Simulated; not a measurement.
# Ni5Eu, a composed functional: a self-consistent calculation at fixed positions

Program: an electronic-structure code (development build), plane waves with its own PAW datasets. The cell is strained, with displaced atoms. It was generated, and needn't be a real material.

## Input

Lengths are in Å, energies in eV and positions fractional. Keys for the starting density, mixing and convergence are left out.

```yaml
crystal:
  lattice:
    - [2.52281, 4.317762, -0.164945]
    - [-2.469892, 4.28721, -0.050337]
    - [-0.092247, -0.100042, 4.019311]
  atoms:
    - { symbol: Ni, position: [0.487609, 0.549576, 0.521749] }
    - { symbol: Ni, position: [0.454699, 0.041265, 0.462072] }
    - { symbol: Ni, position: [0.00888, 0.499255, 0.499724] }
    - { symbol: Eu, position: [0.994106, 0.000637, 0.981495] }
    - { symbol: Ni, position: [0.413887, 0.361191, 0.985407] }
    - { symbol: Ni, position: [0.695955, 0.665308, 0.016251] }
kpoints:
  mp_grid: { grid: [4, 4, 5], shift: [0.0, 0.5, 0.5] }
magnetization:
  spin_polarized: false
scf:
  occupations: { method: fermi_dirac }
  lower_state_search: "off"
hamiltonian:
  pseudopotentials: { kind: paw }
  xc: { exchange: b88, correlation: pbe }
basis:
  ecutwfc: 420
```

## Result

- Free energy: -38029.0523 eV per cell, -6338.1754 eV per atom (its zero depends on the PAW datasets)
- Energy extrapolated to zero smearing: -38028.5216 eV per cell
- Valence electrons: 107
- k-points at the start of the run: 40
- Spin: not polarised

Electrons near each atom are the smooth valence density's integral over a sphere (radii in Å: Ni 1.38, Eu 1.40). The spheres may overlap, only waves up to 11 Å⁻¹ are summed, and the values aren't ionic charges.

| Atom | Electrons |
|---|---|
| Ni 1 | 17.90 |
| Ni 2 | 17.76 |
| Ni 3 | 17.76 |
| Eu 4 | 14.87 |
| Ni 5 | 17.89 |
| Ni 6 | 17.83 |

Long-wave Fourier components of the smooth valence density, as its integral over the cell times exp(-iG·r), in electrons:

| h k l | d, Å | Re | Im |
|---|---|---|---|
| 1 0 0 | 4.335 | -21.0 | 0.68 |
| 1 1 0 | 4.298 | -11.1 | 0.67 |
| 0 1 0 | 4.295 | -20.8 | 2.15 |
| 0 0 1 | 4.012 | -2.90 | -0.32 |
| 1 0 -1 | 3.044 | 4.88 | 10.0 |
| 1 1 -1 | 3.008 | 18.7 | -1.16 |
| 0 1 1 | 2.953 | 8.25 | -3.25 |
| 0 1 -1 | 2.911 | 6.62 | 4.36 |
| 1 1 1 | 2.863 | 14.1 | 13.0 |
| 1 0 1 | 2.854 | 6.71 | 13.0 |
| 2 1 0 | 2.496 | 11.3 | -8.19 |
| 1 -1 0 | 2.494 | 20.1 | -7.00 |
| 1 2 0 | 2.474 | 17.7 | -2.42 |
| 2 1 -1 | 2.185 | 31.9 | -16.1 |

This state isn't known to be the ground state.
